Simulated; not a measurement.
# Cr2Pb2, PBEsol: a self-consistent calculation at fixed positions

Program: an electronic-structure code (development build), plane waves with its own PAW datasets. The cell is a known structure type with other elements put in, at an estimated volume. It was generated, and needn't be a real material.

## Input

Lengths are in Å, energies in eV and positions fractional. Keys for the starting density, mixing and convergence are left out.

```yaml
crystal:
  lattice:
    - [3.202802, 0.0, 0.0]
    - [0.0, 3.202802, 0.0]
    - [0.0, 0.0, 6.738224]
  atoms:
    - { symbol: Cr, position: [0.5, 0.5, 0.25], spin: 1.74, spin_axis: [0.19394, 0.56029, 0.80527] }
    - { symbol: Pb, position: [0.0, 0.0, 0.0] }
    - { symbol: Cr, position: [0.5, 0.5, 0.75], spin: 1.74, spin_axis: [0.92858, 0.15993, -0.33491] }
    - { symbol: Pb, position: [0.0, 0.0, 0.5] }
kpoints:
  mp_grid: { grid: [6, 6, 3], shift: [0.5, 0.5, 0.0] }
magnetization:
  noncollinear: true
  spin_orbit: false
scf:
  occupations: { method: fermi_dirac, width: 0.0816 }
hamiltonian:
  pseudopotentials: { kind: paw }
  xc: pbesol
basis:
  ecutwfc: 420
```

## Result

The moments were held by a constraint that the input above leaves out: spin_locking {"lock_directions": true}.

- Free energy: -30204.8419 eV per cell, -7551.2105 eV per atom (its zero depends on the PAW datasets)
- Energy extrapolated to zero smearing: -30204.8065 eV per cell
- Valence electrons: 56
- k-points at the start of the run: 12
- Spin: spinor wavefunctions
- Total spin moment of the cell: about (3.1, 2.0, 1.3) μB

Electrons near each atom are the smooth valence density's integral over a sphere (radii in Å: Cr 1.40, Pb 1.40). The spheres may overlap, only waves up to 11 Å⁻¹ are summed, and the values aren't ionic charges. The spin moments are the program's own, under a smooth weight round each atom that overlaps its neighbours', so an atom can show some of a neighbour's spin and they needn't add up to the total.

| Atom | Electrons | Spin moment (x, y, z), μB |
|---|---|---|
| Cr 1 | 13.33 | 0.46, 1.33, 1.91 |
| Pb 2 | 12.34 | 0.01, 0.01, 0.00 |
| Cr 3 | 13.33 | 2.21, 0.38, -0.80 |
| Pb 4 | 12.34 | 0.01, 0.01, 0.00 |

Long-wave Fourier components of the smooth valence density, as its integral over the cell times exp(-iG·r), in electrons:

| h k l | d, Å | Re | Im |
|---|---|---|---|
| 0 0 2 | 3.369 | -3.49 | 0.00 |
| 0 1 0 | 3.203 | -3.61 | 0.00 |
| 1 0 0 | 3.203 | -3.61 | 0.00 |
| 0 1 2 | 2.321 | 26.2 | 0.00 |
| 0 1 -2 | 2.321 | 26.2 | 0.00 |
| 1 0 2 | 2.321 | 26.2 | 0.00 |
| 1 0 -2 | 2.321 | 26.2 | 0.00 |
| 1 1 0 | 2.265 | 25.4 | 0.00 |
| 1 -1 0 | 2.265 | 25.4 | 0.00 |
| 1 1 2 | 1.879 | -4.83 | 0.00 |
| 1 1 -2 | 1.879 | -4.83 | 0.00 |
| 1 -1 2 | 1.879 | -4.83 | 0.00 |
| 1 -1 -2 | 1.879 | -4.83 | 0.00 |
| 0 0 4 | 1.685 | 16.8 | 0.00 |
